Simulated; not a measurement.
# Cd4As8, PBE: a self-consistent calculation at fixed positions

Program: an electronic-structure code (development build), plane waves with its own PAW datasets. The cell is a known structure type with other elements put in, then strained and with its atoms displaced. It was generated, and needn't be a real material.

## Input

Lengths are in Å, energies in eV and positions fractional. Keys for the starting density, mixing and convergence are left out.

```yaml
crystal:
  lattice:
    - [8.223642, 0.050986, 0.008571]
    - [0.042915, 6.949712, -0.019612]
    - [0.004368, -0.011873, 4.179616]
  atoms:
    - { symbol: Cd, position: [0.095442, 0.253945, 0.2674] }
    - { symbol: Cd, position: [0.913974, 0.75924, 0.740827] }
    - { symbol: Cd, position: [0.590815, 0.261635, 0.748668] }
    - { symbol: Cd, position: [0.354098, 0.723717, 0.188075] }
    - { symbol: As, position: [0.112318, 0.868126, 0.241344] }
    - { symbol: As, position: [0.88533, 0.154282, 0.753233] }
    - { symbol: As, position: [0.595665, 0.622936, 0.736919] }
    - { symbol: As, position: [0.424616, 0.343923, 0.315763] }
    - { symbol: As, position: [0.830826, 0.493367, 0.265067] }
    - { symbol: As, position: [0.173256, 0.545625, 0.748518] }
    - { symbol: As, position: [0.293754, 0.067667, 0.729312] }
    - { symbol: As, position: [0.690303, 0.947827, 0.275705] }
kpoints:
  mp_grid: { grid: [3, 3, 4], shift: [0.0, 0.5, 0.0] }
magnetization:
  spin_polarized: false
scf:
  occupations: { method: fermi_dirac }
  lower_state_search: "off"
hamiltonian:
  pseudopotentials: { kind: paw }
  xc: pbe
basis:
  ecutwfc: 420
```

## Result

- Free energy: -71860.3987 eV per cell, -5988.3666 eV per atom (its zero depends on the PAW datasets)
- Energy extrapolated to zero smearing: -71860.2988 eV per cell
- Valence electrons: 200
- k-points at the start of the run: 19
- Spin: not polarised

Electrons near each atom are the smooth valence density's integral over a sphere (radii in Å: Cd 1.40, As 1.40). The spheres may overlap, only waves up to 11 Å⁻¹ are summed, and the values aren't ionic charges.

| Atom | Electrons |
|---|---|
| Cd 1 | 18.85 |
| Cd 2 | 18.90 |
| Cd 3 | 19.09 |
| Cd 4 | 19.03 |
| As 5 | 14.22 |
| As 6 | 13.96 |
| As 7 | 13.91 |
| As 8 | 14.09 |
| As 9 | 13.80 |
| As 10 | 13.90 |
| As 11 | 13.81 |
| As 12 | 13.69 |

Long-wave Fourier components of the smooth valence density, as its integral over the cell times exp(-iG·r), in electrons:

| h k l | d, Å | Re | Im |
|---|---|---|---|
| 1 0 0 | 8.223 | 5.93 | -4.62 |
| 0 1 0 | 6.949 | -5.54 | -1.19 |
| 1 1 0 | 5.340 | 11.9 | 6.70 |
| 1 -1 0 | 5.276 | 7.60 | -8.08 |
| 0 0 1 | 4.180 | -6.30 | 2.35 |
| 2 0 0 | 4.112 | -1.39 | -2.83 |
| 1 0 1 | 3.729 | -20.2 | -7.04 |
| 1 0 -1 | 3.723 | 21.0 | -0.92 |
| 0 1 -1 | 3.591 | -3.55 | 10.9 |
| 0 1 1 | 3.573 | 5.30 | 8.79 |
| 2 1 0 | 3.558 | -23.3 | -12.7 |
| 2 -1 0 | 3.520 | 6.62 | 9.49 |
| 0 2 0 | 3.475 | -30.4 | -6.87 |
| 1 1 -1 | 3.296 | 30.1 | -6.87 |

This state isn't known to be the ground state.
